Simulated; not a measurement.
# Mo2F6, r2SCAN: a self-consistent calculation at fixed positions

Program: an electronic-structure code (development build), plane waves with its own PAW datasets. The cell is a known structure type with other elements put in, at an estimated volume. It was generated, and needn't be a real material.

## Input

Lengths are in Å, energies in eV and positions fractional. Keys for the starting density, mixing and convergence are left out.

```yaml
crystal:
  lattice:
    - [2.594658, 4.494077, 0.0]
    - [-2.594658, 4.494077, 0.0]
    - [0.0, -2.996051, 4.584067]
  atoms:
    - { symbol: Mo, position: [0.0, 0.0, 0.0] }
    - { symbol: Mo, position: [0.5, 0.5, 0.5] }
    - { symbol: F, position: [0.8653, 0.6347, 0.75] }
    - { symbol: F, position: [0.25, 0.8653, 0.75] }
    - { symbol: F, position: [0.6347, 0.25, 0.75] }
    - { symbol: F, position: [0.1347, 0.3653, 0.25] }
    - { symbol: F, position: [0.75, 0.1347, 0.25] }
    - { symbol: F, position: [0.3653, 0.75, 0.25] }
kpoints:
  mp_grid: { grid: [4, 4, 4], shift: [0.0, 0.0, 0.5] }
magnetization:
  spin_polarized: false
scf:
  occupations: { method: fermi_dirac }
  lower_state_search: "off"
hamiltonian:
  pseudopotentials: { kind: paw }
  xc: r2scan
basis:
  ecutwfc: 500
```

## Result

- Free energy: -14793.7804 eV per cell, -1849.2225 eV per atom (its zero depends on the PAW datasets)
- Energy extrapolated to zero smearing: -14793.6336 eV per cell
- Valence electrons: 70
- k-points at the start of the run: 10
- Spin: not polarised

Electrons near each atom are the smooth valence density's integral over a sphere (radii in Å: Mo 1.40, F 0.96). The spheres may overlap, only waves up to 11 Å⁻¹ are summed, and the values aren't ionic charges.

| Atom | Electrons |
|---|---|
| Mo 1 | 13.19 |
| Mo 2 | 13.19 |
| F 3 | 6.81 |
| F 4 | 6.81 |
| F 5 | 6.81 |
| F 6 | 6.81 |
| F 7 | 6.81 |
| F 8 | 6.81 |

Long-wave Fourier components of the smooth valence density, as its integral over the cell times exp(-iG·r), in electrons:

| h k l | d, Å | Re | Im |
|---|---|---|---|
| 1 1 0 | 3.762 | 24.3 | 0.00 |
| 0 1 -1 | 3.762 | 24.3 | 0.00 |
| 1 0 -1 | 3.762 | 24.3 | 0.00 |
| 0 1 1 | 2.731 | 8.74 | 0.00 |
| 1 0 1 | 2.731 | 8.74 | 0.00 |
| 1 1 -2 | 2.731 | 8.74 | 0.00 |
| 1 2 -1 | 2.595 | -0.66 | 0.00 |
| 2 1 -1 | 2.595 | -0.66 | 0.00 |
| 1 -1 0 | 2.595 | -0.66 | 0.00 |
| 0 0 2 | 2.292 | -16.2 | 0.00 |
| 1 2 0 | 2.258 | 20.8 | 0.00 |
| 2 1 0 | 2.258 | -20.8 | 0.00 |
| 1 2 -2 | 2.258 | -20.8 | 0.00 |
| 1 -1 1 | 2.258 | 20.8 | 0.00 |

This state isn't known to be the ground state.
